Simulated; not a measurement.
# Ru2LiO6Ag3, r2SCAN: a self-consistent calculation at fixed positions

Program: an electronic-structure code (development build), plane waves with its own PAW datasets. The cell is strained, with displaced atoms. It was generated, and needn't be a real material.

## Input

Lengths are in Å, energies in eV and positions fractional. Keys for the starting density, mixing and convergence are left out.

```yaml
crystal:
  lattice:
    - [2.575901, 4.490118, 0.106849]
    - [2.503908, -4.448479, -0.084767]
    - [1.691911, -0.11915, -6.198432]
  atoms:
    - { symbol: Ru, position: [0.360508, 0.695874, 0.98145] }
    - { symbol: Ru, position: [0.683283, 0.326576, 0.968272] }
    - { symbol: Li, position: [0.019008, 0.019282, 0.98669] }
    - { symbol: O, position: [0.396756, 0.390731, 0.834244] }
    - { symbol: O, position: [0.605492, 0.605443, 0.158068] }
    - { symbol: O, position: [0.740922, 0.099263, 0.820441] }
    - { symbol: O, position: [0.926652, 0.314738, 0.156688] }
    - { symbol: O, position: [0.310694, 0.924611, 0.155922] }
    - { symbol: O, position: [0.129028, 0.736787, 0.817936] }
    - { symbol: Ag, position: [0.81004, 0.137227, 0.515943] }
    - { symbol: Ag, position: [0.184078, 0.826287, 0.508027] }
    - { symbol: Ag, position: [0.489669, 0.494821, 0.499516] }
kpoints:
  mp_grid: { grid: [4, 4, 3], shift: [0.0, 0.0, 0.5] }
magnetization:
  spin_polarized: false
scf:
  occupations: { method: cold, width: 0.0904 }
  lower_state_search: "off"
hamiltonian:
  pseudopotentials: { kind: paw }
  xc: r2scan
basis:
  ecutwfc: 500
```

## Result

- Free energy: -38202.1394 eV per cell, -3183.5116 eV per atom (its zero depends on the PAW datasets)
- Energy extrapolated to zero smearing: -38202.1393 eV per cell
- Valence electrons: 128
- k-points at the start of the run: 26
- Spin: not polarised

Electrons near each atom are the smooth valence density's integral over a sphere (radii in Å: Ru 1.40, Li 1.40, O 0.95, Ag 1.40). The spheres may overlap, only waves up to 11 Å⁻¹ are summed, and the values aren't ionic charges.

| Atom | Electrons |
|---|---|
| Ru 1 | 16.48 |
| Ru 2 | 16.34 |
| Li 3 | 3.55 |
| O 4 | 5.80 |
| O 5 | 5.70 |
| O 6 | 5.97 |
| O 7 | 5.73 |
| O 8 | 5.78 |
| O 9 | 5.91 |
| Ag 10 | 18.27 |
| Ag 11 | 18.27 |
| Ag 12 | 18.16 |

Long-wave Fourier components of the smooth valence density, as the integral over the cell of the density times exp(-iG·r), in electrons:

| h k l | d, Å | Re | Im |
|---|---|---|---|
| 0 0 1 | 6.202 | -4.16 | 7.96 |
| 1 -1 0 | 4.466 | -17.9 | 3.62 |
| 1 0 0 | 4.349 | -16.3 | -0.33 |
| 0 1 0 | 4.251 | -7.46 | 1.51 |
| 0 1 1 | 3.993 | -6.97 | -0.09 |
| 1 0 1 | 3.973 | -7.53 | 1.34 |
| 1 -1 -1 | 3.700 | -10.3 | 2.16 |
| 1 -1 1 | 3.553 | -11.2 | -3.61 |
| 1 0 -1 | 3.255 | -7.15 | 1.41 |
| 0 1 -1 | 3.163 | -10.8 | -2.35 |
| 0 0 2 | 3.101 | 45.5 | 0.84 |
| 0 1 2 | 2.862 | -1.39 | -1.82 |
| 1 0 2 | 2.819 | -8.30 | -3.67 |
| 1 -1 -2 | 2.600 | -7.23 | 1.81 |

This state isn't known to be the ground state.
